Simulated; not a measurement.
# GeS4SrLi2, a composed functional: a self-consistent calculation at fixed positions

Program: an electronic-structure code (development build), plane waves with its own PAW datasets. The cell is disordered. It was generated, and needn't be a real material.

## Input

Lengths are in Å, energies in eV and positions fractional. Keys for the starting density, mixing and convergence are left out.

```yaml
crystal:
  lattice:
    - [5.366881, 0.01393, -0.94254]
    - [1.318286, 5.591889, -0.368359]
    - [0.017226, -0.65201, 5.873443]
  atoms:
    - { symbol: Ge, position: [0.667527, 0.931549, 0.125959] }
    - { symbol: S, position: [0.407667, 0.270212, 0.407115] }
    - { symbol: S, position: [0.505029, 0.827342, 0.481799] }
    - { symbol: S, position: [0.888155, 0.500519, 0.559174] }
    - { symbol: S, position: [0.968027, 0.318984, 0.164231] }
    - { symbol: Sr, position: [0.00462, 0.99819, 0.696911] }
    - { symbol: Li, position: [0.57351, 0.500105, 0.858317] }
    - { symbol: Li, position: [0.173923, 0.685378, 0.132313] }
kpoints:
  mp_grid: { grid: [4, 3, 3], shift: [0.0, 0.0, 0.5] }
magnetization:
  spin_polarized: false
scf:
  occupations: { method: fermi_dirac }
  lower_state_search: "off"
hamiltonian:
  pseudopotentials: { kind: paw }
  xc: { exchange: { slater: 0.12, pbe: 0.88 }, correlation: pbe }
basis:
  ecutwfc: 420
```

## Result

- Free energy: -11802.9736 eV per cell, -1475.3717 eV per atom (its zero depends on the PAW datasets)
- Energy extrapolated to zero smearing: -11802.9011 eV per cell
- Valence electrons: 54
- k-points at the start of the run: 19
- Spin: not polarised

Electrons near each atom are the smooth valence density's integral over a sphere (radii in Å: Ge 1.40, S 1.32, Sr 1.40, Li 1.40). The spheres may overlap, only waves up to 11 Å⁻¹ are summed, and the values aren't ionic charges.

| Atom | Electrons |
|---|---|
| Ge 1 | 12.58 |
| S 2 | 5.11 |
| S 3 | 5.18 |
| S 4 | 5.17 |
| S 5 | 5.15 |
| Sr 6 | 8.01 |
| Li 7 | 2.50 |
| Li 8 | 2.52 |

Long-wave Fourier components of the smooth valence density, as its integral over the cell times exp(-iG·r), in electrons:

| h k l | d, Å | Re | Im |
|---|---|---|---|
| 0 0 1 | 5.771 | -1.43 | -7.09 |
| 0 1 0 | 5.538 | 10.2 | 2.61 |
| 1 0 0 | 5.243 | -0.08 | 10.8 |
| 1 1 0 | 4.301 | -7.26 | 0.77 |
| 0 1 -1 | 4.297 | 4.78 | 4.81 |
| 1 0 -1 | 4.170 | -4.16 | -1.74 |
| 1 1 -1 | 3.871 | -6.76 | -7.45 |
| 0 1 1 | 3.750 | 4.63 | 0.06 |
| 1 0 1 | 3.644 | 2.49 | 12.7 |
| 1 -1 0 | 3.453 | 0.51 | 9.95 |
| 1 1 1 | 3.139 | 3.91 | 16.0 |
| 1 -1 -1 | 2.968 | -10.5 | 0.91 |
| 1 -1 1 | 2.957 | 7.46 | 15.2 |
| 0 0 2 | 2.885 | -0.17 | -13.5 |

This state isn't known to be the ground state.
